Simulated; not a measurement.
# Ag8La8Y3Pt9, r2SCAN: a self-consistent calculation at fixed positions

Program: an electronic-structure code (development build), plane waves with its own PAW datasets. The cell is a stack of two films. It was generated, and needn't be a real material.

## Input

Lengths are in Å, energies in eV and positions fractional. Keys for the starting density, mixing and convergence are left out.

```yaml
crystal:
  lattice:
    - [3.925296, 0.00457, 0.003653]
    - [0.00457, 3.928548, -0.011792]
    - [0.038895, -0.125556, 41.761846]
  atoms:
    - { symbol: Ag, position: [0.182218, 0.056816, 0.01599] }
    - { symbol: Ag, position: [0.232355, 0.95589, 0.102482] }
    - { symbol: Ag, position: [0.16861, 0.027478, 0.186221] }
    - { symbol: Ag, position: [0.152399, 0.050559, 0.275989] }
    - { symbol: Ag, position: [0.142942, 0.059116, 0.352944] }
    - { symbol: Ag, position: [0.101412, 0.041553, 0.431083] }
    - { symbol: Ag, position: [0.246354, 0.988034, 0.505769] }
    - { symbol: Ag, position: [0.214782, 0.105276, 0.591443] }
    - { symbol: La, position: [0.652163, 0.538817, 0.061151] }
    - { symbol: La, position: [0.657871, 0.459165, 0.148246] }
    - { symbol: La, position: [0.707408, 0.554335, 0.230716] }
    - { symbol: La, position: [0.709399, 0.572916, 0.309157] }
    - { symbol: La, position: [0.64377, 0.50435, 0.390443] }
    - { symbol: La, position: [0.76884, 0.443388, 0.479451] }
    - { symbol: La, position: [0.64819, 0.523777, 0.55822] }
    - { symbol: La, position: [0.700767, 0.541317, 0.637612] }
    - { symbol: "Y", position: [0.794727, 0.535391, 0.749111] }
    - { symbol: "Y", position: [0.739077, 0.550181, 0.864329] }
    - { symbol: "Y", position: [0.786335, 0.583202, 0.960982] }
    - { symbol: Pt, position: [0.285824, 0.061056, 0.749724] }
    - { symbol: Pt, position: [0.215433, 0.110293, 0.859389] }
    - { symbol: Pt, position: [0.266656, 0.043042, 0.964048] }
    - { symbol: Pt, position: [0.772202, 0.053222, 0.700109] }
    - { symbol: Pt, position: [0.766485, 0.074354, 0.802739] }
    - { symbol: Pt, position: [0.801217, 0.061147, 0.907154] }
    - { symbol: Pt, position: [0.296411, 0.504775, 0.696196] }
    - { symbol: Pt, position: [0.316489, 0.528608, 0.803593] }
    - { symbol: Pt, position: [0.250253, 0.618096, 0.915125] }
kpoints:
  mp_grid: { grid: [5, 5, 1], shift: [0.5, 0.0, 0.5] }
magnetization:
  spin_polarized: false
scf:
  occupations: { method: cold, width: 0.062 }
  lower_state_search: "off"
hamiltonian:
  pseudopotentials: { kind: paw }
  xc: r2scan
basis:
  ecutwfc: 500
```

## Result

- Free energy: -235369.0931 eV per cell, -8406.0390 eV per atom (its zero depends on the PAW datasets)
- Energy extrapolated to zero smearing: -235369.0919 eV per cell
- Valence electrons: 435
- k-points at the start of the run: 13
- Spin: not polarised

Electrons near each atom are the smooth valence density's integral over a sphere (radii in Å: Ag 1.40, La 1.40, Y 1.40, Pt 1.40). The spheres may overlap, only waves up to 11 Å⁻¹ are summed, and the values aren't ionic charges.

| Atom | Electrons |
|---|---|
| Ag 1 | 18.46 |
| Ag 2 | 18.13 |
| Ag 3 | 18.15 |
| Ag 4 | 18.20 |
| Ag 5 | 18.17 |
| Ag 6 | 18.15 |
| Ag 7 | 18.23 |
| Ag 8 | 18.22 |
| La 9 | 8.16 |
| La 10 | 8.20 |
| La 11 | 8.21 |
| La 12 | 8.28 |
| La 13 | 8.22 |
| La 14 | 8.32 |
| La 15 | 8.29 |
| La 16 | 8.19 |
| Y 17 | 9.17 |
| Y 18 | 9.26 |
| Y 19 | 9.14 |
| Pt 20 | 17.14 |
| Pt 21 | 17.18 |
| Pt 22 | 17.49 |
| Pt 23 | 17.08 |
| Pt 24 | 17.03 |
| Pt 25 | 17.32 |
| Pt 26 | 17.05 |
| Pt 27 | 17.04 |
| Pt 28 | 17.29 |

Long-wave Fourier components of the smooth valence density, as its integral over the cell times exp(-iG·r), in electrons:

| h k l | d, Å | Re | Im |
|---|---|---|---|
| 0 0 1 | 41.761 | 29.6 | 53.1 |
| 0 0 2 | 20.881 | -17.3 | 40.3 |
| 0 0 3 | 13.920 | -7.86 | -0.85 |
| 0 0 4 | 10.440 | 9.55 | 14.2 |
| 0 0 5 | 8.352 | -18.1 | 24.3 |
| 0 0 6 | 6.960 | -11.3 | -1.79 |
| 0 0 7 | 5.966 | 7.48 | -3.44 |
| 0 0 8 | 5.220 | -13.6 | 10.8 |
| 0 0 9 | 4.640 | -13.3 | -25.3 |
| 0 0 10 | 4.176 | 53.5 | 13.7 |
| 0 1 0 | 3.929 | 84.3 | -34.3 |
| 1 0 0 | 3.925 | 30.5 | -80.3 |
| 0 1 -1 | 3.913 | -4.68 | 33.0 |
| 0 1 1 | 3.909 | 15.0 | -12.1 |

This state isn't known to be the ground state.
